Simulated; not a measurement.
# Ba4As2, r2SCAN: a self-consistent calculation at fixed positions

Program: an electronic-structure code (development build), plane waves with its own PAW datasets. The cell matches entry 9008352 of the Crystallography Open Database, at 1.014 times its volume per atom.

## Input

Lengths are in Å, energies in eV and positions fractional. Keys for the starting density, mixing and convergence are left out.

```yaml
crystal:
  lattice:
    - [-2.57677074, 2.57677074, 8.71983236]
    - [2.57677074, -2.57677074, 8.71983236]
    - [2.57677074, 2.57677074, -8.71983236]
  atoms:
    - { symbol: Ba, position: [0.5, 0.0, 0.5] }
    - { symbol: Ba, position: [0.0, 0.5, 0.5] }
    - { symbol: Ba, position: [0.325, 0.325, 0.0] }
    - { symbol: Ba, position: [0.675, 0.675, 0.0] }
    - { symbol: As, position: [0.136, 0.136, 0.0] }
    - { symbol: As, position: [0.864, 0.864, 0.0] }
kpoints:
  mp_grid: { grid: [4, 4, 5], shift: [0.0, 0.0, 0.0] }
magnetization:
  spin_polarized: false
scf:
  occupations: { method: fermi_dirac }
  lower_state_search: "off"
hamiltonian:
  pseudopotentials: { kind: paw }
  xc: r2scan
basis:
  ecutwfc: 500
```

## Result

- Free energy: -33593.2116 eV per cell, -5598.8686 eV per atom (its zero depends on the PAW datasets)
- Energy extrapolated to zero smearing: -33593.1613 eV per cell
- Valence electrons: 70
- k-points at the start of the run: 27
- Spin: not polarised

Electrons near each atom are the smooth valence density's integral over a sphere (radii in Å: Ba 1.40, As 1.40). The spheres may overlap, only waves up to 11 Å⁻¹ are summed, and the values aren't ionic charges.

| Atom | Electrons |
|---|---|
| Ba 1 | 7.40 |
| Ba 2 | 7.40 |
| Ba 3 | 7.33 |
| Ba 4 | 7.33 |
| As 5 | 14.00 |
| As 6 | 14.00 |

Long-wave Fourier components of the smooth valence density, as its integral over the cell times exp(-iG·r), in electrons:

| h k l | d, Å | Re | Im |
|---|---|---|---|
| 1 1 -1 | 8.720 | 3.20 | 0.00 |
| 0 1 0 | 4.942 | 11.2 | 0.00 |
| 0 1 -1 | 4.942 | 11.2 | 0.00 |
| 1 0 0 | 4.942 | 11.2 | 0.00 |
| 1 0 -1 | 4.942 | 11.2 | 0.00 |
| 2 2 -2 | 4.360 | -15.9 | 0.00 |
| 2 1 -2 | 3.856 | -10.1 | 0.00 |
| 1 2 -2 | 3.856 | -10.1 | 0.00 |
| 1 2 -1 | 3.856 | -10.1 | 0.00 |
| 2 1 -1 | 3.856 | -10.1 | 0.00 |
| 0 0 1 | 3.644 | 23.0 | 0.00 |
| 1 -1 0 | 3.644 | 23.1 | 0.00 |
| 2 0 -1 | 3.362 | -15.9 | 0.00 |
| 0 2 -1 | 3.362 | -15.9 | 0.00 |

This state isn't known to be the ground state.
